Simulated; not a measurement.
# F6FeSn, r2SCAN +U: a self-consistent calculation at fixed positions

Program: an electronic-structure code (development build), plane waves with its own PAW datasets. The cell matches entry 1537432 of the Crystallography Open Database, at 1.037 times its volume per atom.

## Input

Lengths are in Å, energies in eV and positions fractional. Keys for the starting density, mixing and convergence are left out.

```yaml
crystal:
  lattice:
    - [2.66735649, 1.54000105, 4.74523225]
    - [-2.66735649, 1.54000105, 4.74523225]
    - [0.0, -3.0800021, 4.74523225]
  atoms:
    - { symbol: F, position: [0.421, 0.809, 0.019] }
    - { symbol: F, position: [0.019, 0.421, 0.809] }
    - { symbol: F, position: [0.809, 0.019, 0.421] }
    - { symbol: F, position: [0.579, 0.191, 0.981] }
    - { symbol: F, position: [0.981, 0.579, 0.191] }
    - { symbol: F, position: [0.191, 0.981, 0.579] }
    - { symbol: Fe, position: [0.5, 0.5, 0.5] }
    - { symbol: Sn, position: [0.0, 0.0, 0.0] }
kpoints:
  mp_grid: { grid: [4, 4, 4], shift: [0.5, 0.5, 0.5] }
magnetization:
  spin_polarized: true
scf:
  occupations: { method: fermi_dirac, width: 0.0596 }
hamiltonian:
  pseudopotentials: { kind: paw }
  xc: r2scan
  hubbard:
    projectors: all-electron-ortho-atomic
    sites: [{ species: Fe, l: d, u_eff: 1.11 }]
basis:
  ecutwfc: 500
```

## Result

- Free energy: -15383.9632 eV per cell, -1922.9954 eV per atom (its zero depends on the PAW datasets)
- Energy extrapolated to zero smearing: -15383.9632 eV per cell
- Valence electrons: 72
- k-points at the start of the run: 32 (the crystal's symmetry wasn't imposed)
- Spin: collinear
- Total spin moment of the cell: about 4.0 μB

Electrons near each atom are the smooth valence density's integral over a sphere (radii in Å: F 0.96, Fe 1.40, Sn 1.40). The spheres may overlap, only waves up to 11 Å⁻¹ are summed, and the values aren't ionic charges. The spin moments are the program's own, from other spheres that don't overlap.

| Atom | Electrons | Spin moment, μB |
|---|---|---|
| F 1 | 6.70 | 0.01 |
| F 2 | 6.70 | 0.01 |
| F 3 | 6.70 | 0.01 |
| F 4 | 6.70 | 0.01 |
| F 5 | 6.70 | 0.01 |
| F 6 | 6.70 | 0.01 |
| Fe 7 | 14.33 | 3.72 |
| Sn 8 | 12.46 | 0.00 |

Eigenvalues of the Hubbard occupation matrices (spin up; spin down):

- Fe 7 3d: 1.00 1.00 1.00 1.00 1.00; 0.01 0.01 0.05 0.05 1.00

Long-wave Fourier components of the smooth valence density, as its integral over the cell times exp(-iG·r), in electrons:

| h k l | d, Å | Re | Im |
|---|---|---|---|
| 1 1 1 | 4.745 | -2.52 | 0.00 |
| 0 0 1 | 4.394 | 3.12 | 0.00 |
| 0 1 0 | 4.394 | 3.18 | 0.00 |
| 1 0 0 | 4.394 | 3.17 | 0.00 |
| 1 1 0 | 3.875 | 17.8 | 0.00 |
| 0 1 1 | 3.875 | 17.7 | 0.00 |
| 1 0 1 | 3.875 | 17.8 | 0.00 |
| 1 1 2 | 2.819 | 22.0 | 0.00 |
| 1 2 1 | 2.819 | 21.9 | 0.00 |
| 2 1 1 | 2.819 | 22.0 | 0.00 |
| 0 1 -1 | 2.667 | 4.24 | 0.00 |
| 1 0 -1 | 2.667 | 4.24 | 0.00 |
| 1 -1 0 | 2.667 | 4.14 | 0.00 |
| 2 2 1 | 2.424 | -7.88 | 0.00 |

This state isn't known to be the ground state.
